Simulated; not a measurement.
# Dy2Ag3S2O2, PBE: a self-consistent calculation at fixed positions

Program: an electronic-structure code (development build), plane waves with its own PAW datasets. The cell is a known structure type with other elements put in, at an estimated volume. It was generated, and needn't be a real material.

## Input

Lengths are in Å, energies in eV and positions fractional. Keys for the starting density, mixing and convergence are left out.

```yaml
crystal:
  lattice:
    - [0.0, 4.051356, 0.0]
    - [4.051356, 0.0, 0.0]
    - [2.025678, 2.025678, -9.413976]
  atoms:
    - { symbol: Dy, position: [0.5921, 0.5921, 0.8158] }
    - { symbol: Dy, position: [0.4079, 0.4079, 0.1842] }
    - { symbol: Ag, position: [0.0, 0.0, 0.0] }
    - { symbol: S, position: [0.171, 0.171, 0.658] }
    - { symbol: S, position: [0.829, 0.829, 0.342] }
    - { symbol: Ag, position: [0.25, 0.75, 0.5] }
    - { symbol: Ag, position: [0.75, 0.25, 0.5] }
    - { symbol: O, position: [0.0, 0.5, 0.0] }
    - { symbol: O, position: [0.5, 0.0, 0.0] }
kpoints:
  mp_grid: { grid: [5, 5, 2], shift: [0.0, 0.0, 0.0] }
magnetization:
  spin_polarized: false
scf:
  occupations: { method: fermi_dirac }
  lower_state_search: "off"
hamiltonian:
  pseudopotentials: { kind: paw }
  xc: pbe
basis:
  ecutwfc: 420
```

## Result

- Free energy: -46918.4102 eV per cell, -5213.1567 eV per atom (its zero depends on the PAW datasets)
- Energy extrapolated to zero smearing: -46917.5731 eV per cell
- Valence electrons: 121
- k-points at the start of the run: 18
- Spin: not polarised

Electrons near each atom are the smooth valence density's integral over a sphere (radii in Å: Dy 1.40, Ag 1.40, S 1.32, O 0.95). The spheres may overlap, only waves up to 11 Å⁻¹ are summed, and the values aren't ionic charges.

| Atom | Electrons |
|---|---|
| Dy 1 | 17.79 |
| Dy 2 | 17.79 |
| Ag 3 | 18.62 |
| S 4 | 5.44 |
| S 5 | 5.44 |
| Ag 6 | 18.28 |
| Ag 7 | 18.28 |
| O 8 | 5.67 |
| O 9 | 5.67 |

Long-wave Fourier components of the smooth valence density, as its integral over the cell times exp(-iG·r), in electrons:

| h k l | d, Å | Re | Im |
|---|---|---|---|
| 0 0 1 | 9.414 | 2.66 | 0.00 |
| 0 0 2 | 4.707 | 33.1 | 0.00 |
| 0 1 0 | 3.961 | -6.55 | 0.00 |
| 0 1 1 | 3.961 | -6.55 | 0.00 |
| 1 0 0 | 3.961 | -6.55 | 0.00 |
| 1 0 1 | 3.961 | -6.55 | 0.00 |
| 0 1 2 | 3.404 | 11.8 | 0.00 |
| 0 1 -1 | 3.404 | 11.8 | 0.00 |
| 1 0 2 | 3.404 | 11.8 | 0.00 |
| 1 0 -1 | 3.404 | 11.8 | 0.00 |
| 0 0 3 | 3.138 | -23.0 | 0.00 |
| 1 1 1 | 2.865 | 8.57 | 0.00 |
| 1 -1 0 | 2.865 | 8.57 | 0.00 |
| 0 1 3 | 2.758 | 37.7 | 0.00 |

This state isn't known to be the ground state.
